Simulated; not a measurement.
# V2Mn2O6, PBE with on-site exact exchange: a self-consistent calculation at fixed positions

Program: an electronic-structure code (development build), plane waves with its own PAW datasets. The cell is a known structure type with other elements put in, at an estimated volume. It was generated, and needn't be a real material.

## Input

Lengths are in Å, energies in eV and positions fractional. Keys for the starting density, mixing and convergence are left out.

```yaml
crystal:
  lattice:
    - [5.08693782, 0.0, 0.0]
    - [-2.54346891, 4.40541891, 0.0]
    - [-2.54346891, 1.46846933, 4.6901505]
  atoms:
    - { symbol: V, position: [0.35605, 0.64395, 0.06815], spin: 2.0 }
    - { symbol: V, position: [0.64395, 0.35605, 0.93185], spin: 2.0 }
    - { symbol: Mn, position: [0.14676, 0.85324, 0.44028], spin: 4.5 }
    - { symbol: Mn, position: [0.85324, 0.14676, 0.55972], spin: 4.5 }
    - { symbol: O, position: [0.56275, 0.77953, 0.73437] }
    - { symbol: O, position: [0.22047, 0.04885, 0.73437] }
    - { symbol: O, position: [0.95115, 0.43725, 0.73437] }
    - { symbol: O, position: [0.43725, 0.22047, 0.26563] }
    - { symbol: O, position: [0.77953, 0.95115, 0.26563] }
    - { symbol: O, position: [0.04885, 0.56275, 0.26563] }
kpoints:
  mp_grid: { grid: [4, 4, 4], shift: [0.0, 0.0, 0.0] }
magnetization:
  spin_polarized: true
scf:
  occupations: { method: methfessel_paxton, width: 0.0466 }
hamiltonian:
  pseudopotentials: { kind: paw }
  xc: pbe
  hubbard:
    projectors: all-electron-ortho-atomic
    sites:
      - { species: Mn, l: d, exx: { coeff: 0.18 } }
      - { species: V, l: d, exx: { coeff: 0.26 } }
basis:
  ecutwfc: 420
```

## Result

- Free energy: -17012.8206 eV per cell, -1701.2821 eV per atom (its zero depends on the PAW datasets)
- Energy extrapolated to zero smearing: -17012.8209 eV per cell
- Valence electrons: 92
- k-points at the start of the run: 36 (the crystal's symmetry wasn't imposed)
- Spin: collinear
- Total spin moment of the cell: about 12.0 μB

Electrons near each atom are the smooth valence density's integral over a sphere (radii in Å: V 1.40, Mn 1.40, O 0.95). The spheres may overlap, only waves up to 11 Å⁻¹ are summed, and the values aren't ionic charges. The spin moments are the program's own, from other spheres that don't overlap.

| Atom | Electrons | Spin moment, μB |
|---|---|---|
| V 1 | 12.09 | 1.73 |
| V 2 | 12.09 | 1.73 |
| Mn 3 | 15.34 | 3.28 |
| Mn 4 | 15.34 | 3.28 |
| O 5 | 5.76 | -0.04 |
| O 6 | 5.76 | -0.04 |
| O 7 | 5.76 | -0.04 |
| O 8 | 5.76 | -0.04 |
| O 9 | 5.76 | -0.04 |
| O 10 | 5.76 | -0.04 |

Long-wave Fourier components of the smooth valence density, as the integral over the cell of the density times exp(-iG·r), in electrons:

| h k l | d, Å | Re | Im |
|---|---|---|---|
| 0 0 1 | 4.690 | -7.47 | 0.00 |
| 0 1 0 | 4.204 | 4.54 | 0.00 |
| 1 0 0 | 4.204 | 4.55 | 0.00 |
| 1 -1 -1 | 4.204 | 4.54 | 0.00 |
| 1 -1 0 | 3.734 | -13.7 | 0.00 |
| 1 0 -1 | 3.734 | -13.7 | 0.00 |
| 0 1 1 | 3.734 | -13.7 | 0.00 |
| 0 1 -1 | 2.749 | -27.9 | 0.00 |
| 1 0 1 | 2.749 | -27.9 | 0.00 |
| 1 -1 -2 | 2.749 | -27.9 | 0.00 |
| 1 1 0 | 2.543 | 21.3 | 0.00 |
| 1 -2 -1 | 2.543 | 21.3 | 0.00 |
| 2 -1 -1 | 2.543 | 21.3 | 0.00 |
| 1 0 -2 | 2.372 | -0.31 | 0.00 |

This state isn't known to be the ground state.
